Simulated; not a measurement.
# Bi2CdP2, r2SCAN: a self-consistent calculation at fixed positions

Program: an electronic-structure code (development build), plane waves with its own PAW datasets. The cell is a known structure type with other elements put in, then strained and with its atoms displaced. It was generated, and needn't be a real material.

## Input

Lengths are in Å, energies in eV and positions fractional. Keys for the starting density, mixing and convergence are left out.

```yaml
crystal:
  lattice:
    - [2.236294, 3.901063, -0.022828]
    - [-2.202442, 3.881519, 0.023281]
    - [-0.075799, 0.00043, 7.106027]
  atoms:
    - { symbol: Bi, position: [0.331201, 0.335362, 0.631327] }
    - { symbol: Bi, position: [0.66201, 0.675858, 0.357661] }
    - { symbol: Cd, position: [0.997416, 0.010006, 0.997961] }
    - { symbol: P, position: [0.323067, 0.34318, 0.234783] }
    - { symbol: P, position: [0.658846, 0.669212, 0.756065] }
kpoints:
  mp_grid: { grid: [5, 5, 3], shift: [0.5, 0.0, 0.0] }
magnetization:
  spin_polarized: false
scf:
  occupations: { method: fermi_dirac, width: 0.0242 }
  lower_state_search: "off"
hamiltonian:
  pseudopotentials: { kind: paw }
  xc: r2scan
basis:
  ecutwfc: 500
```

## Result

- Free energy: -34605.8036 eV per cell, -6921.1607 eV per atom (its zero depends on the PAW datasets)
- Energy extrapolated to zero smearing: -34605.8009 eV per cell
- Valence electrons: 60
- k-points at the start of the run: 38
- Spin: not polarised

Electrons near each atom are the smooth valence density's integral over a sphere (radii in Å: Bi 1.40, Cd 1.40, P 1.39). The spheres may overlap, only waves up to 11 Å⁻¹ are summed, and the values aren't ionic charges.

| Atom | Electrons |
|---|---|
| Bi 1 | 12.88 |
| Bi 2 | 12.88 |
| Cd 3 | 18.62 |
| P 4 | 4.44 |
| P 5 | 4.43 |

Long-wave Fourier components of the smooth valence density, as its integral over the cell times exp(-iG·r), in electrons:

| h k l | d, Å | Re | Im |
|---|---|---|---|
| 0 0 1 | 7.105 | 1.96 | -0.33 |
| 1 1 0 | 3.891 | 2.67 | -0.63 |
| 1 0 0 | 3.870 | 2.80 | -0.12 |
| 0 1 0 | 3.841 | 3.16 | -0.53 |
| 0 0 2 | 3.552 | 7.38 | -0.08 |
| 1 0 -1 | 3.425 | 12.7 | 0.23 |
| 1 1 1 | 3.413 | 12.8 | -0.43 |
| 1 1 -1 | 3.413 | 28.0 | -1.68 |
| 0 1 1 | 3.405 | 27.9 | -0.70 |
| 1 0 1 | 3.373 | 27.8 | 1.05 |
| 0 1 -1 | 3.353 | 11.9 | -0.91 |
| 1 0 -2 | 2.641 | 26.3 | -0.71 |
| 0 1 2 | 2.632 | 2.49 | -0.80 |
| 1 1 2 | 2.624 | 26.0 | 0.54 |

This state isn't known to be the ground state.
